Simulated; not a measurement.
# SmNi2Si2, PBE +U: a self-consistent calculation at fixed positions

Program: an electronic-structure code (development build), plane waves with its own PAW datasets. The cell is strained, with displaced atoms. It was generated, and needn't be a real material.

## Input

Lengths are in Å, energies in eV and positions fractional. Keys for the starting density, mixing and convergence are left out.

```yaml
crystal:
  lattice:
    - [-0.000788, 3.927336, 0.001736]
    - [3.925949, -0.000788, 0.001685]
    - [1.960562, 1.961194, -4.707605]
  atoms:
    - { symbol: Sm, position: [0.018155, 0.96021, 0.966284], spin: 5.0 }
    - { symbol: Ni, position: [0.804784, 0.231371, 0.493568], spin: 2.0 }
    - { symbol: Ni, position: [0.228162, 0.758107, 0.512869], spin: 2.0 }
    - { symbol: Si, position: [0.320489, 0.326575, 0.287126], spin: 0.0 }
    - { symbol: Si, position: [0.646036, 0.623458, 0.697089], spin: 0.0 }
kpoints:
  mp_grid: { grid: [5, 5, 4], shift: [0.0, 0.0, 0.0] }
magnetization:
  spin_polarized: true
scf:
  occupations: { method: gaussian, width: 0.0295 }
hamiltonian:
  pseudopotentials: { kind: paw }
  xc: pbe
  hubbard:
    projectors: all-electron-ortho-atomic
    sites:
      - { species: Ni, l: d, u_eff: 5.79 }
      - { species: Sm, l: f, u_eff: 5.91 }
basis:
  ecutwfc: 420
```

## Result

- Free energy: -21191.0050 eV per cell, -4238.2010 eV per atom (its zero depends on the PAW datasets)
- Energy extrapolated to zero smearing: -21191.0045 eV per cell
- Valence electrons: 60
- k-points at the start of the run: 51
- Spin: collinear
- Total spin moment of the cell: about 5.4 μB

Electrons near each atom are the smooth valence density's integral over a sphere (radii in Å: Sm 1.40, Ni 1.38, Si 1.40). The spheres may overlap, only waves up to 11 Å⁻¹ are summed, and the values aren't ionic charges. The spin moments are the program's own, from other spheres that don't overlap.

| Atom | Electrons | Spin moment, μB |
|---|---|---|
| Sm 1 | 13.72 | 5.05 |
| Ni 2 | 18.65 | 0.01 |
| Ni 3 | 18.59 | 0.02 |
| Si 4 | 4.39 | 0.00 |
| Si 5 | 4.10 | -0.01 |

Long-wave Fourier components of the smooth valence density, as its integral over the cell times exp(-iG·r), in electrons:

| h k l | d, Å | Re | Im |
|---|---|---|---|
| 0 0 1 | 4.709 | -21.6 | 3.13 |
| 1 0 0 | 3.626 | 15.4 | -2.08 |
| 0 1 0 | 3.625 | 10.3 | 2.30 |
| 1 0 1 | 3.624 | 2.52 | 1.29 |
| 0 1 1 | 3.623 | 2.75 | 4.06 |
| 1 -1 0 | 2.777 | -15.8 | 0.55 |
| 1 1 1 | 2.776 | -17.2 | 5.66 |
| 1 0 -1 | 2.453 | 0.11 | -1.47 |
| 0 1 -1 | 2.453 | 7.17 | 0.37 |
| 1 0 2 | 2.451 | 10.3 | 1.84 |
| 0 1 2 | 2.451 | 11.2 | 4.43 |
| 1 1 0 | 2.393 | 29.9 | -0.96 |
| 1 -1 -1 | 2.392 | 27.4 | -6.15 |
| 1 -1 1 | 2.392 | 29.3 | -4.62 |

This state isn't known to be the ground state. An open f shell has many self-consistent states, and a run often ends in a higher one.
